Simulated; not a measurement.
# F4Cl4Sn4, r2SCAN: a self-consistent calculation at fixed positions

Program: an electronic-structure code (development build), plane waves with its own PAW datasets. The cell matches entry 2107070 of the Crystallography Open Database, at 0.987 times its volume per atom.

## Input

Lengths are in Å, energies in eV and positions fractional. Keys for the starting density, mixing and convergence are left out.

```yaml
crystal:
  lattice:
    - [6.099493, 0.0, 0.0]
    - [0.0, 4.346112, 0.0]
    - [0.0, 0.0, 10.092141]
  atoms:
    - { symbol: F, position: [0.4027, 0.25, 0.5195] }
    - { symbol: F, position: [0.0973, 0.75, 0.0195] }
    - { symbol: F, position: [0.9027, 0.25, 0.9805] }
    - { symbol: F, position: [0.5973, 0.75, 0.4805] }
    - { symbol: Cl, position: [0.3947, 0.25, 0.8638] }
    - { symbol: Cl, position: [0.1053, 0.75, 0.3638] }
    - { symbol: Cl, position: [0.8947, 0.25, 0.6362] }
    - { symbol: Cl, position: [0.6053, 0.75, 0.1362] }
    - { symbol: Sn, position: [0.2122, 0.25, 0.0861] }
    - { symbol: Sn, position: [0.2878, 0.75, 0.5861] }
    - { symbol: Sn, position: [0.7122, 0.25, 0.4139] }
    - { symbol: Sn, position: [0.7878, 0.75, 0.9139] }
kpoints:
  mp_grid: { grid: [3, 4, 2], shift: [0.5, 0.0, 0.0] }
magnetization:
  spin_polarized: false
scf:
  occupations: { method: methfessel_paxton, width: 0.1845 }
  lower_state_search: "off"
hamiltonian:
  pseudopotentials: { kind: paw }
  xc: r2scan
basis:
  ecutwfc: 500
```

## Result

- Free energy: -31737.6080 eV per cell, -2644.8007 eV per atom (its zero depends on the PAW datasets)
- Energy extrapolated to zero smearing: -31737.6080 eV per cell
- Valence electrons: 112
- k-points at the start of the run: 12
- Spin: not polarised

Electrons near each atom are the smooth valence density's integral over a sphere (radii in Å: F 0.96, Cl 1.28, Sn 1.40). The spheres may overlap, only waves up to 11 Å⁻¹ are summed, and the values aren't ionic charges.

| Atom | Electrons |
|---|---|
| F 1 | 6.75 |
| F 2 | 6.75 |
| F 3 | 6.75 |
| F 4 | 6.75 |
| Cl 5 | 6.23 |
| Cl 6 | 6.23 |
| Cl 7 | 6.23 |
| Cl 8 | 6.23 |
| Sn 9 | 12.00 |
| Sn 10 | 12.00 |
| Sn 11 | 12.00 |
| Sn 12 | 12.00 |

Long-wave Fourier components of the smooth valence density, as its integral over the cell times exp(-iG·r), in electrons:

| h k l | d, Å | Re | Im |
|---|---|---|---|
| 1 0 1 | 5.220 | 18.3 | 0.00 |
| 1 0 -1 | 5.220 | 18.3 | 0.00 |
| 0 0 2 | 5.046 | 42.3 | 0.00 |
| 0 1 1 | 3.992 | -2.98 | 0.00 |
| 0 1 -1 | 3.992 | 2.98 | 0.00 |
| 1 0 2 | 3.888 | -25.2 | 0.00 |
| 1 0 -2 | 3.888 | 25.2 | 0.00 |
| 1 1 1 | 3.340 | -22.6 | 0.00 |
| 1 1 -1 | 3.340 | -22.6 | 0.00 |
| 1 -1 1 | 3.340 | 22.6 | 0.00 |
| 1 -1 -1 | 3.340 | 22.6 | 0.00 |
| 2 0 0 | 3.050 | -18.4 | 0.00 |
| 1 0 3 | 2.946 | 25.2 | 0.00 |
| 1 0 -3 | 2.946 | 25.2 | 0.00 |

This state isn't known to be the ground state.
